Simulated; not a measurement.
# PbCsBr3, r2SCAN: a self-consistent calculation at fixed positions

Program: an electronic-structure code (development build), plane waves with its own PAW datasets. The cell is strained, with displaced atoms. It was generated, and needn't be a real material.

## Input

Lengths are in Å, energies in eV and positions fractional. Keys for the starting density, mixing and convergence are left out.

```yaml
crystal:
  lattice:
    - [5.497152, 0.007815, -0.048733]
    - [0.007815, 5.573002, -0.007657]
    - [-0.048733, -0.007657, 5.544645]
  atoms:
    - { symbol: Pb, position: [0.494041, 0.506968, 0.488184] }
    - { symbol: Cs, position: [0.017644, 0.025824, 0.996513] }
    - { symbol: Br, position: [0.009649, 0.507087, 0.49561] }
    - { symbol: Br, position: [0.499764, 5.2e-05, 0.491062] }
    - { symbol: Br, position: [0.504464, 0.497931, 0.003426] }
kpoints:
  mp_grid: { grid: [4, 3, 3], shift: [0.0, 0.0, 0.0] }
magnetization:
  spin_polarized: false
scf:
  occupations: { method: fermi_dirac }
  lower_state_search: "off"
hamiltonian:
  pseudopotentials: { kind: paw }
  xc: r2scan
basis:
  ecutwfc: 500
```

## Result

- Free energy: -25992.0660 eV per cell, -5198.4132 eV per atom (its zero depends on the PAW datasets)
- Energy extrapolated to zero smearing: -25992.0660 eV per cell
- Valence electrons: 44
- k-points at the start of the run: 19
- Spin: not polarised

Electrons near each atom are the smooth valence density's integral over a sphere (radii in Å: Pb 1.40, Cs 1.40, Br 1.40). The spheres may overlap, only waves up to 11 Å⁻¹ are summed, and the values aren't ionic charges.

| Atom | Electrons |
|---|---|
| Pb 1 | 12.06 |
| Cs 2 | 6.67 |
| Br 3 | 6.20 |
| Br 4 | 6.17 |
| Br 5 | 6.18 |

Long-wave Fourier components of the smooth valence density, as its integral over the cell times exp(-iG·r), in electrons:

| h k l | d, Å | Re | Im |
|---|---|---|---|
| 0 1 0 | 5.573 | -10.6 | -0.35 |
| 0 0 1 | 5.544 | -10.4 | -1.26 |
| 1 0 0 | 5.497 | -10.5 | -1.28 |
| 1 0 -1 | 3.938 | 9.59 | -0.78 |
| 0 1 -1 | 3.936 | 9.48 | -2.14 |
| 0 1 1 | 3.925 | 9.56 | -0.63 |
| 1 1 0 | 3.919 | 9.44 | -0.91 |
| 1 -1 0 | 3.908 | 9.53 | 0.86 |
| 1 0 1 | 3.869 | 9.43 | 1.20 |
| 1 1 -1 | 3.222 | 5.08 | -0.94 |
| 1 -1 -1 | 3.210 | 5.17 | -0.34 |
| 1 1 1 | 3.178 | 4.92 | -1.53 |
| 1 -1 1 | 3.178 | 5.09 | -0.94 |
| 0 2 0 | 2.787 | 16.8 | -1.55 |

This state isn't known to be the ground state.
